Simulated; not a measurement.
# Cl4Ti2, r2SCAN: a self-consistent calculation at fixed positions

Program: an electronic-structure code (development build), plane waves with its own PAW datasets. The cell is a known structure type with other elements put in, at an estimated volume. It was generated, and needn't be a real material.

## Input

Lengths are in Å, energies in eV and positions fractional. Keys for the starting density, mixing and convergence are left out.

```yaml
crystal:
  lattice:
    - [5.019546, -2.898038, 0.0]
    - [-1.673182, 0.966013, 6.391931]
    - [1.673182, 2.898038, 0.0]
  atoms:
    - { symbol: Cl, position: [0.421, 0.263, 0.0], spin: 0.0 }
    - { symbol: Cl, position: [0.921, 0.263, 0.5], spin: 0.0 }
    - { symbol: Ti, position: [0.0, 0.0, 0.0], spin: 1.0 }
    - { symbol: Ti, position: [0.5, 0.0, 0.5], spin: 1.0 }
    - { symbol: Cl, position: [0.246, 0.738, 0.0], spin: 0.0 }
    - { symbol: Cl, position: [0.746, 0.738, 0.5], spin: 0.0 }
kpoints:
  mp_grid: { grid: [3, 3, 5], shift: [0.5, 0.0, 0.5] }
magnetization:
  spin_polarized: true
scf:
  occupations: { method: fermi_dirac, width: 0.1494 }
hamiltonian:
  pseudopotentials: { kind: paw }
  xc: r2scan
basis:
  ecutwfc: 500
```

## Result

- Free energy: -9353.3352 eV per cell, -1558.8892 eV per atom (its zero depends on the PAW datasets)
- Energy extrapolated to zero smearing: -9353.3014 eV per cell
- Valence electrons: 52
- k-points at the start of the run: 23 (the crystal's symmetry wasn't imposed)
- Spin: collinear
- Total spin moment of the cell: about 0.0 μB

Electrons near each atom are the smooth valence density's integral over a sphere (radii in Å: Cl 1.28, Ti 1.40). The spheres may overlap, only waves up to 11 Å⁻¹ are summed, and the values aren't ionic charges. The spin moments are the program's own, from other spheres that don't overlap.

| Atom | Electrons | Spin moment, μB |
|---|---|---|
| Cl 1 | 6.27 | -0.01 |
| Cl 2 | 6.27 | 0.01 |
| Ti 3 | 10.73 | -1.00 |
| Ti 4 | 10.73 | 1.00 |
| Cl 5 | 6.27 | -0.01 |
| Cl 6 | 6.27 | 0.01 |

Long-wave Fourier components of the smooth valence density, as the integral over the cell of the density times exp(-iG·r), in electrons:

| h k l | d, Å | Re | Im |
|---|---|---|---|
| 0 1 0 | 6.392 | 18.9 | 0.00 |
| 0 2 0 | 3.196 | 0.29 | 0.10 |
| 1 0 -1 | 2.865 | 8.39 | -9.59 |
| 1 0 1 | 2.865 | 8.39 | -9.59 |
| 2 -1 0 | 2.865 | 8.32 | 9.60 |
| 1 -1 -1 | 2.774 | 10.8 | -4.88 |
| 1 -1 1 | 2.774 | 10.8 | -4.88 |
| 2 0 0 | 2.774 | 10.7 | 4.89 |
| 1 1 -1 | 2.480 | 15.2 | 5.06 |
| 1 1 1 | 2.480 | 15.2 | 5.06 |
| 2 -2 0 | 2.480 | 15.1 | -5.04 |
| 1 -2 -1 | 2.312 | 15.4 | 6.86 |
| 1 -2 1 | 2.312 | 15.4 | 6.86 |
| 2 1 0 | 2.312 | 15.3 | -6.83 |

This state isn't known to be the ground state.
